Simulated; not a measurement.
# Ni2Hf4, BLYP: a self-consistent calculation at fixed positions

Program: an electronic-structure code (development build), plane waves with its own PAW datasets. The cell is strained, with displaced atoms. It was generated, and needn't be a real material.

## Input

Lengths are in Å, energies in eV and positions fractional. Keys for the starting density, mixing and convergence are left out.

```yaml
crystal:
  lattice:
    - [-3.103849, 3.276453, 2.663454]
    - [3.050703, -3.161014, 2.457859]
    - [3.198683, 3.255848, -2.522672]
  atoms:
    - { symbol: Ni, position: [0.323744, 0.295707, 0.012844] }
    - { symbol: Ni, position: [0.774961, 0.779402, 0.991408] }
    - { symbol: Hf, position: [0.667574, 0.133752, 0.825359] }
    - { symbol: Hf, position: [0.112395, 0.277317, 0.493548] }
    - { symbol: Hf, position: [0.34758, 0.883767, 0.202582] }
    - { symbol: Hf, position: [0.814942, 0.627573, 0.481981] }
kpoints:
  mp_grid: { grid: [5, 5, 4], shift: [0.5, 0.5, 0.5] }
magnetization:
  spin_polarized: false
scf:
  occupations: { method: fermi_dirac }
  lower_state_search: "off"
hamiltonian:
  pseudopotentials: { kind: paw }
  xc: blyp
basis:
  ecutwfc: 420
```

## Result

- Free energy: -74677.5646 eV per cell, -12446.2608 eV per atom (its zero depends on the PAW datasets)
- Energy extrapolated to zero smearing: -74677.4483 eV per cell
- Valence electrons: 140
- k-points at the start of the run: 50
- Spin: not polarised

Electrons near each atom are the smooth valence density's integral over a sphere (radii in Å: Ni 1.38, Hf 1.40). The spheres may overlap, only waves up to 11 Å⁻¹ are summed, and the values aren't ionic charges.

| Atom | Electrons |
|---|---|
| Ni 1 | 18.03 |
| Ni 2 | 18.07 |
| Hf 3 | 24.18 |
| Hf 4 | 24.19 |
| Hf 5 | 24.18 |
| Hf 6 | 24.24 |

Long-wave Fourier components of the smooth valence density, as its integral over the cell times exp(-iG·r), in electrons:

| h k l | d, Å | Re | Im |
|---|---|---|---|
| 0 0 1 | 4.582 | 4.83 | -5.17 |
| 1 -1 0 | 4.445 | 8.68 | -3.99 |
| 1 0 0 | 4.117 | -2.69 | 8.07 |
| 1 0 -1 | 4.001 | -3.98 | -2.14 |
| 0 1 -1 | 3.942 | 1.36 | 3.13 |
| 0 1 0 | 3.917 | 9.56 | -6.64 |
| 1 -1 1 | 3.263 | -10.6 | -0.87 |
| 1 -1 -1 | 3.123 | 7.30 | -0.07 |
| 1 0 1 | 2.575 | -52.3 | 0.58 |
| 1 1 -1 | 2.558 | 36.4 | 25.4 |
| 2 -1 0 | 2.548 | 34.5 | 6.72 |
| 0 1 -2 | 2.510 | -39.8 | -5.77 |
| 1 0 -2 | 2.491 | 48.4 | 5.33 |
| 0 1 1 | 2.490 | 38.4 | 2.14 |

This state isn't known to be the ground state.
